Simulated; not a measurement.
# Al2Au4O8, r2SCAN: a self-consistent calculation at fixed positions

Program: an electronic-structure code (development build), plane waves with its own PAW datasets. The cell is a known structure type with other elements put in, at an estimated volume, with no exact symmetry. It was generated, and needn't be a real material.

## Input

Lengths are in Å, energies in eV and positions fractional. Keys for the starting density, mixing and convergence are left out.

```yaml
crystal:
  lattice:
    - [0.07283049, 5.81818805, -0.03527688]
    - [5.8563419, 0.07283049, -0.002871]
    - [2.96687535, 2.973631, -4.6903574]
  atoms:
    - { symbol: Al, position: [0.381224, 0.140789, 0.728605] }
    - { symbol: Al, position: [0.61126, 0.867578, 0.289004] }
    - { symbol: Au, position: [0.51455, 0.478741, 0.994779] }
    - { symbol: Au, position: [0.99387, 0.472458, 0.516489] }
    - { symbol: Au, position: [0.032237, 0.487436, 0.016282] }
    - { symbol: Au, position: [0.017326, 0.984589, 0.485133] }
    - { symbol: O, position: [0.332809, 0.501409, 0.32111] }
    - { symbol: O, position: [0.97205, 0.302879, 0.845451] }
    - { symbol: O, position: [0.820752, 0.219413, 0.33132] }
    - { symbol: O, position: [0.648448, 0.824915, 0.885479] }
    - { symbol: O, position: [0.687463, 0.528015, 0.655857] }
    - { symbol: O, position: [0.026539, 0.724016, 0.150274] }
    - { symbol: O, position: [0.182028, 0.829503, 0.660655] }
    - { symbol: O, position: [0.304613, 0.139732, 0.162997] }
kpoints:
  mp_grid: { grid: [4, 4, 4], shift: [0.0, 0.5, 0.0] }
magnetization:
  spin_polarized: false
scf:
  occupations: { method: fermi_dirac }
  lower_state_search: "off"
hamiltonian:
  pseudopotentials: { kind: paw }
  xc: r2scan
basis:
  ecutwfc: 500
```

## Result

- Free energy: -58254.3105 eV per cell, -4161.0222 eV per atom (its zero depends on the PAW datasets)
- Energy extrapolated to zero smearing: -58254.2308 eV per cell
- Valence electrons: 130
- k-points at the start of the run: 32
- Spin: not polarised

Electrons near each atom are the smooth valence density's integral over a sphere (radii in Å: Al 1.40, Au 1.40, O 0.95). The spheres may overlap, only waves up to 11 Å⁻¹ are summed, and the values aren't ionic charges.

| Atom | Electrons |
|---|---|
| Al 1 | 1.55 |
| Al 2 | 1.53 |
| Au 3 | 19.52 |
| Au 4 | 20.19 |
| Au 5 | 19.43 |
| Au 6 | 19.57 |
| O 7 | 6.05 |
| O 8 | 5.90 |
| O 9 | 6.11 |
| O 10 | 5.74 |
| O 11 | 6.25 |
| O 12 | 5.76 |
| O 13 | 5.98 |
| O 14 | 6.12 |

Long-wave Fourier components of the smooth valence density, as its integral over the cell times exp(-iG·r), in electrons:

| h k l | d, Å | Re | Im |
|---|---|---|---|
| 1 0 1 | 4.965 | -35.3 | -2.39 |
| 0 1 1 | 4.963 | -30.8 | -3.23 |
| 0 1 0 | 4.960 | -32.6 | -3.17 |
| 1 0 0 | 4.911 | 33.7 | -3.27 |
| 0 0 1 | 4.671 | 1.81 | -2.32 |
| 1 1 1 | 4.179 | 1.51 | 3.60 |
| 1 -1 0 | 4.076 | -1.11 | -1.27 |
| 1 1 2 | 3.129 | -1.93 | 7.04 |
| 1 1 0 | 3.100 | 2.32 | -4.80 |
| 1 -1 1 | 3.083 | 2.05 | 2.15 |
| 1 -1 -1 | 3.059 | 1.67 | 4.22 |
| 0 2 1 | 2.928 | -19.2 | -0.62 |
| 2 0 1 | 2.908 | 19.7 | -5.41 |
| 1 0 2 | 2.759 | 10.1 | -3.68 |

This state isn't known to be the ground state.
